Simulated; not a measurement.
# Pt3PdEu2, PBE: a self-consistent calculation at fixed positions

Program: an electronic-structure code (development build), plane waves with its own PAW datasets. The cell is a crystal's, with a point defect. It was generated, and needn't be a real material.

## Input

Lengths are in Å, energies in eV and positions fractional. Keys for the starting density, mixing and convergence are left out.

```yaml
crystal:
  lattice:
    - [0.030958, 3.922609, 3.973118]
    - [3.684992, 0.029053, 3.975023]
    - [3.622204, 3.861726, 0.091841]
  atoms:
    - { symbol: Pt, position: [0.627159, 0.625931, 0.620795] }
    - { symbol: Pt, position: [0.14361, 0.627545, 0.626623] }
    - { symbol: Pd, position: [0.629399, 0.625054, 0.130125] }
    - { symbol: Pt, position: [0.630503, 0.122199, 0.620415] }
    - { symbol: Eu, position: [0.031221, 0.96596, 0.994084] }
    - { symbol: Eu, position: [0.26039, 0.247152, 0.232672] }
kpoints:
  mp_grid: { grid: [4, 4, 4], shift: [0.5, 0.0, 0.0] }
magnetization:
  spin_polarized: false
scf:
  occupations: { method: fermi_dirac }
  lower_state_search: "off"
hamiltonian:
  pseudopotentials: { kind: paw }
  xc: pbe
basis:
  ecutwfc: 420
```

## Result

- Free energy: -62067.2501 eV per cell, -10344.5417 eV per atom (its zero depends on the PAW datasets)
- Energy extrapolated to zero smearing: -62066.4259 eV per cell
- Valence electrons: 106
- k-points at the start of the run: 32
- Spin: not polarised

Electrons near each atom are the smooth valence density's integral over a sphere (radii in Å: Pt 1.40, Pd 1.40, Eu 1.40). The spheres may overlap, only waves up to 11 Å⁻¹ are summed, and the values aren't ionic charges.

| Atom | Electrons |
|---|---|
| Pt 1 | 17.13 |
| Pt 2 | 17.15 |
| Pd 3 | 17.54 |
| Pt 4 | 17.13 |
| Eu 5 | 14.87 |
| Eu 6 | 14.86 |

Long-wave Fourier components of the smooth valence density, as its integral over the cell times exp(-iG·r), in electrons:

| h k l | d, Å | Re | Im |
|---|---|---|---|
| 1 1 1 | 4.453 | -10.4 | -4.88 |
| 0 1 0 | 4.414 | -7.33 | 10.8 |
| 1 0 0 | 4.405 | -9.19 | 4.89 |
| 0 0 1 | 4.315 | -6.35 | 6.72 |
| 1 1 0 | 3.926 | 1.35 | 0.10 |
| 1 0 1 | 3.877 | 2.45 | -1.94 |
| 0 1 1 | 3.637 | -0.51 | 2.00 |
| 2 1 1 | 2.791 | 18.9 | 0.20 |
| 0 1 -1 | 2.727 | 16.4 | 0.14 |
| 1 2 1 | 2.702 | 17.6 | 0.52 |
| 1 -1 0 | 2.664 | 17.2 | -3.02 |
| 1 1 2 | 2.641 | 15.7 | 1.80 |
| 1 0 -1 | 2.636 | 15.6 | -3.44 |
| 2 2 1 | 2.378 | 17.4 | -19.0 |

This state isn't known to be the ground state.
